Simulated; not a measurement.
# Pt2Sn2Hf2, r2SCAN: a self-consistent calculation at fixed positions

Program: an electronic-structure code (development build), plane waves with its own PAW datasets. The cell is strained, with displaced atoms. It was generated, and needn't be a real material.

## Input

Lengths are in Å, energies in eV and positions fractional. Keys for the starting density, mixing and convergence are left out.

```yaml
crystal:
  lattice:
    - [-3.11074, 0.042595, 3.008194]
    - [3.312818, -0.135247, 3.210272]
    - [-0.177842, 6.380953, -0.092652]
  atoms:
    - { symbol: Pt, position: [0.018104, 0.988784, 0.496784] }
    - { symbol: Pt, position: [0.486546, 0.492559, 0.00089] }
    - { symbol: Sn, position: [0.00952, 0.987411, 0.00453] }
    - { symbol: Sn, position: [0.494485, 0.490917, 0.503233] }
    - { symbol: Hf, position: [0.964719, 0.504981, 0.225189] }
    - { symbol: Hf, position: [0.478232, 0.995035, 0.745284] }
kpoints:
  mp_grid: { grid: [4, 4, 3], shift: [0.5, 0.0, 0.5] }
magnetization:
  spin_polarized: false
scf:
  occupations: { method: gaussian, width: 0.034 }
  lower_state_search: "off"
hamiltonian:
  pseudopotentials: { kind: paw }
  xc: r2scan
basis:
  ecutwfc: 500
```

## Result

- Free energy: -68617.9739 eV per cell, -11436.3290 eV per atom (its zero depends on the PAW datasets)
- Energy extrapolated to zero smearing: -68617.9713 eV per cell
- Valence electrons: 116
- k-points at the start of the run: 24
- Spin: not polarised

Electrons near each atom are the smooth valence density's integral over a sphere (radii in Å: Pt 1.40, Sn 1.40, Hf 1.40). The spheres may overlap, only waves up to 11 Å⁻¹ are summed, and the values aren't ionic charges.

| Atom | Electrons |
|---|---|
| Pt 1 | 17.06 |
| Pt 2 | 17.15 |
| Sn 3 | 12.58 |
| Sn 4 | 12.48 |
| Hf 5 | 24.28 |
| Hf 6 | 24.24 |

Long-wave Fourier components of the smooth valence density, as the integral over the cell of the density times exp(-iG·r), in electrons:

| h k l | d, Å | Re | Im |
|---|---|---|---|
| 0 0 1 | 6.372 | 2.94 | -0.24 |
| 0 1 0 | 4.605 | -0.03 | 1.93 |
| 1 0 0 | 4.324 | -0.36 | -2.01 |
| 0 1 -1 | 3.841 | -10.4 | -39.1 |
| 0 1 1 | 3.632 | -9.98 | 37.7 |
| 1 0 1 | 3.608 | 4.02 | -37.4 |
| 1 0 -1 | 3.549 | -9.53 | 38.9 |
| 1 -1 0 | 3.203 | 4.40 | -9.60 |
| 0 0 2 | 3.186 | 4.82 | -7.18 |
| 1 1 0 | 3.104 | 4.16 | -4.47 |
| 1 -1 1 | 2.926 | -4.45 | -0.16 |
| 1 1 -1 | 2.820 | -1.77 | 1.42 |
| 1 -1 -1 | 2.802 | 0.51 | 1.70 |
| 1 1 1 | 2.761 | -2.36 | 0.24 |

This state isn't known to be the ground state.
